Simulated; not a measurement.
# NaBiCs2Cl6, r2SCAN: a self-consistent calculation at fixed positions

Program: an electronic-structure code (development build), plane waves with its own PAW datasets. The cell is strained, with displaced atoms. It was generated, and needn't be a real material.

## Input

Lengths are in Å, energies in eV and positions fractional. Keys for the starting density, mixing and convergence are left out.

```yaml
crystal:
  lattice:
    - [-0.020093, 5.535424, 5.528489]
    - [5.568768, -0.012778, 5.521174]
    - [5.545529, 5.504871, 0.01046]
  atoms:
    - { symbol: Na, position: [0.99903, 0.994642, 0.978005] }
    - { symbol: Bi, position: [0.503005, 0.484234, 0.519022] }
    - { symbol: Cs, position: [0.240092, 0.261889, 0.256489] }
    - { symbol: Cs, position: [0.748179, 0.755488, 0.752575] }
    - { symbol: Cl, position: [0.754018, 0.261314, 0.257791] }
    - { symbol: Cl, position: [0.261645, 0.745156, 0.245246] }
    - { symbol: Cl, position: [0.267745, 0.73538, 0.73389] }
    - { symbol: Cl, position: [0.74923, 0.253164, 0.744318] }
    - { symbol: Cl, position: [0.251373, 0.270825, 0.74158] }
    - { symbol: Cl, position: [0.746642, 0.727461, 0.27108] }
kpoints:
  mp_grid: { grid: [3, 3, 3], shift: [0.0, 0.5, 0.5] }
magnetization:
  spin_polarized: false
scf:
  occupations: { method: fermi_dirac, width: 0.0474 }
  lower_state_search: "off"
hamiltonian:
  pseudopotentials: { kind: paw }
  xc: r2scan
basis:
  ecutwfc: 500
```

## Result

- Free energy: -31791.0368 eV per cell, -3179.1037 eV per atom (its zero depends on the PAW datasets)
- Energy extrapolated to zero smearing: -31791.0368 eV per cell
- Valence electrons: 84
- k-points at the start of the run: 14
- Spin: not polarised

Electrons near each atom are the smooth valence density's integral over a sphere (radii in Å: Na 1.40, Bi 1.40, Cs 1.40, Cl 1.28). The spheres may overlap, only waves up to 11 Å⁻¹ are summed, and the values aren't ionic charges.

| Atom | Electrons |
|---|---|
| Na 1 | 8.20 |
| Bi 2 | 12.60 |
| Cs 3 | 6.66 |
| Cs 4 | 6.66 |
| Cl 5 | 6.21 |
| Cl 6 | 6.20 |
| Cl 7 | 6.24 |
| Cl 8 | 6.24 |
| Cl 9 | 6.24 |
| Cl 10 | 6.23 |

Long-wave Fourier components of the smooth valence density, as the integral over the cell of the density times exp(-iG·r), in electrons:

| h k l | d, Å | Re | Im |
|---|---|---|---|
| 1 0 0 | 6.417 | -5.19 | 0.35 |
| 0 1 0 | 6.405 | -7.55 | -0.88 |
| 1 1 1 | 6.386 | -6.68 | 1.90 |
| 0 0 1 | 6.370 | -6.58 | 2.45 |
| 0 1 1 | 5.567 | 19.0 | 1.77 |
| 1 0 1 | 5.526 | 18.7 | -1.47 |
| 1 1 0 | 5.520 | 19.0 | 0.32 |
| 1 -1 0 | 3.938 | 16.5 | 0.61 |
| 1 2 1 | 3.921 | 16.7 | 1.71 |
| 1 0 -1 | 3.918 | 16.5 | 0.43 |
| 2 1 1 | 3.912 | 16.3 | 0.23 |
| 1 1 2 | 3.907 | 16.1 | -0.90 |
| 0 1 -1 | 3.899 | 16.4 | 0.82 |
| 1 -1 -1 | 3.360 | -0.92 | -1.33 |

This state isn't known to be the ground state.
